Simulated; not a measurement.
# Ho2P2, PBE: a self-consistent calculation at fixed positions

Program: an electronic-structure code (development build), plane waves with its own PAW datasets. The cell is a known structure type with other elements put in, at an estimated volume. It was generated, and needn't be a real material.

## Input

Lengths are in Å, energies in eV and positions fractional. Keys for the starting density, mixing and convergence are left out.

```yaml
crystal:
  lattice:
    - [2.80555038, 2.80555038, 0.0]
    - [-2.80555038, 2.80555038, 0.0]
    - [0.0, 0.0, 5.61110076]
  atoms:
    - { symbol: Ho, position: [0.0, 0.0, 0.0], spin: 4.0 }
    - { symbol: Ho, position: [0.5, 0.5, 0.5], spin: -4.0 }
    - { symbol: P, position: [0.0, 0.0, 0.5] }
    - { symbol: P, position: [0.5, 0.5, 0.0] }
kpoints:
  mp_grid: { grid: [5, 5, 3], shift: [0.0, 0.0, 0.5] }
magnetization:
  spin_polarized: true
scf:
  occupations: { method: fermi_dirac }
hamiltonian:
  pseudopotentials: { kind: paw }
  xc: pbe
basis:
  ecutwfc: 420
```

## Result

- Free energy: -24155.8503 eV per cell, -6038.9626 eV per atom (its zero depends on the PAW datasets)
- Energy extrapolated to zero smearing: -24155.8043 eV per cell
- Valence electrons: 52
- k-points at the start of the run: 38 (the crystal's symmetry wasn't imposed)
- Spin: collinear
- Total spin moment of the cell: about 0.0 μB

Electrons near each atom are the smooth valence density's integral over a sphere (radii in Å: Ho 1.40, P 1.39). The spheres may overlap, only waves up to 11 Å⁻¹ are summed, and the values aren't ionic charges. The spin moments are the program's own, from other spheres that don't overlap.

| Atom | Electrons | Spin moment, μB |
|---|---|---|
| Ho 1 | 18.86 | 3.78 |
| Ho 2 | 18.86 | -3.78 |
| P 3 | 4.65 | 0.02 |
| P 4 | 4.65 | -0.02 |

Long-wave Fourier components of the smooth valence density, as its integral over the cell times exp(-iG·r), in electrons:

| h k l | d, Å | Re | Im |
|---|---|---|---|
| 0 1 1 | 3.240 | 24.0 | 0.00 |
| 0 1 -1 | 3.240 | 24.0 | 0.00 |
| 1 0 1 | 3.240 | 24.0 | 0.00 |
| 1 0 -1 | 3.240 | 24.0 | 0.00 |
| 0 0 2 | 2.806 | 28.8 | 0.00 |
| 1 1 0 | 2.806 | 28.8 | 0.00 |
| 1 -1 0 | 2.806 | 28.8 | 0.00 |
| 0 2 0 | 1.984 | 18.9 | 0.00 |
| 1 1 2 | 1.984 | 18.9 | 0.00 |
| 1 1 -2 | 1.984 | 18.9 | 0.00 |
| 1 -1 2 | 1.984 | 18.9 | 0.00 |
| 1 -1 -2 | 1.984 | 18.9 | 0.00 |
| 2 0 0 | 1.984 | 18.9 | 0.00 |
| 0 1 3 | 1.692 | 15.0 | 0.00 |

This state isn't known to be the ground state. An open f shell has many self-consistent states, and a run often ends in a higher one.
